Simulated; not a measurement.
# Se4In4Mn2, a composed functional: a self-consistent calculation at fixed positions

Program: an electronic-structure code (development build), plane waves with its own PAW datasets. The cell is a known structure type with other elements put in, at an estimated volume. It was generated, and needn't be a real material.

## Input

Lengths are in Å, energies in eV and positions fractional. Keys for the starting density, mixing and convergence are left out.

```yaml
crystal:
  lattice:
    - [0.0, 0.0, 6.110857]
    - [6.696962, 0.0, 0.0]
    - [3.348481, 6.363729, -3.055429]
  atoms:
    - { symbol: Se, position: [0.8948, 0.2984, 0.7896] }
    - { symbol: Se, position: [0.1052, 0.7016, 0.2104] }
    - { symbol: Se, position: [0.6052, 0.088, 0.2104] }
    - { symbol: Se, position: [0.3948, 0.912, 0.7896] }
    - { symbol: In, position: [0.1451, 0.1845, 0.2902] }
    - { symbol: In, position: [0.8549, 0.8155, 0.7098] }
    - { symbol: In, position: [0.3549, 0.4747, 0.7098] }
    - { symbol: In, position: [0.6451, 0.5253, 0.2902] }
    - { symbol: Mn, position: [0.25, 0.0, 0.0] }
    - { symbol: Mn, position: [0.75, 0.0, 0.0] }
kpoints:
  mp_grid: { grid: [3, 3, 3], shift: [0.0, 0.0, 0.0] }
magnetization:
  spin_polarized: false
scf:
  occupations: { method: fermi_dirac }
  lower_state_search: "off"
hamiltonian:
  pseudopotentials: { kind: paw }
  xc: { exchange: pbe, correlation: lda }
basis:
  ecutwfc: 420
```

## Result

- Free energy: -52496.4312 eV per cell, -5249.6431 eV per atom (its zero depends on the PAW datasets)
- Energy extrapolated to zero smearing: -52496.2786 eV per cell
- Valence electrons: 146
- k-points at the start of the run: 8
- Spin: not polarised

Electrons near each atom are the smooth valence density's integral over a sphere (radii in Å: Se 1.40, In 1.40, Mn 1.40). The spheres may overlap, only waves up to 11 Å⁻¹ are summed, and the values aren't ionic charges.

| Atom | Electrons |
|---|---|
| Se 1 | 15.10 |
| Se 2 | 15.10 |
| Se 3 | 15.10 |
| Se 4 | 15.10 |
| In 5 | 11.33 |
| In 6 | 11.33 |
| In 7 | 11.33 |
| In 8 | 11.33 |
| Mn 9 | 14.63 |
| Mn 10 | 14.63 |

Long-wave Fourier components of the smooth valence density, as its integral over the cell times exp(-iG·r), in electrons:

| h k l | d, Å | Re | Im |
|---|---|---|---|
| 0 0 1 | 6.364 | 30.5 | 0.00 |
| 0 1 0 | 5.927 | 29.9 | 0.00 |
| 0 1 1 | 5.927 | 29.9 | 0.00 |
| 1 1 1 | 3.682 | 14.6 | 0.00 |
| 1 1 -1 | 3.682 | -14.6 | 0.00 |
| 1 -1 0 | 3.682 | -14.6 | 0.00 |
| 1 -1 -2 | 3.682 | 14.6 | 0.00 |
| 0 1 2 | 3.584 | 31.4 | 0.00 |
| 0 1 -1 | 3.584 | 31.4 | 0.00 |
| 0 2 1 | 3.349 | -30.8 | 0.00 |
| 0 0 2 | 3.182 | -46.0 | 0.00 |
| 2 0 -1 | 3.055 | 53.8 | 0.00 |
| 0 2 0 | 2.963 | 16.6 | 0.00 |
| 0 2 2 | 2.963 | 16.6 | 0.00 |

This state isn't known to be the ground state.
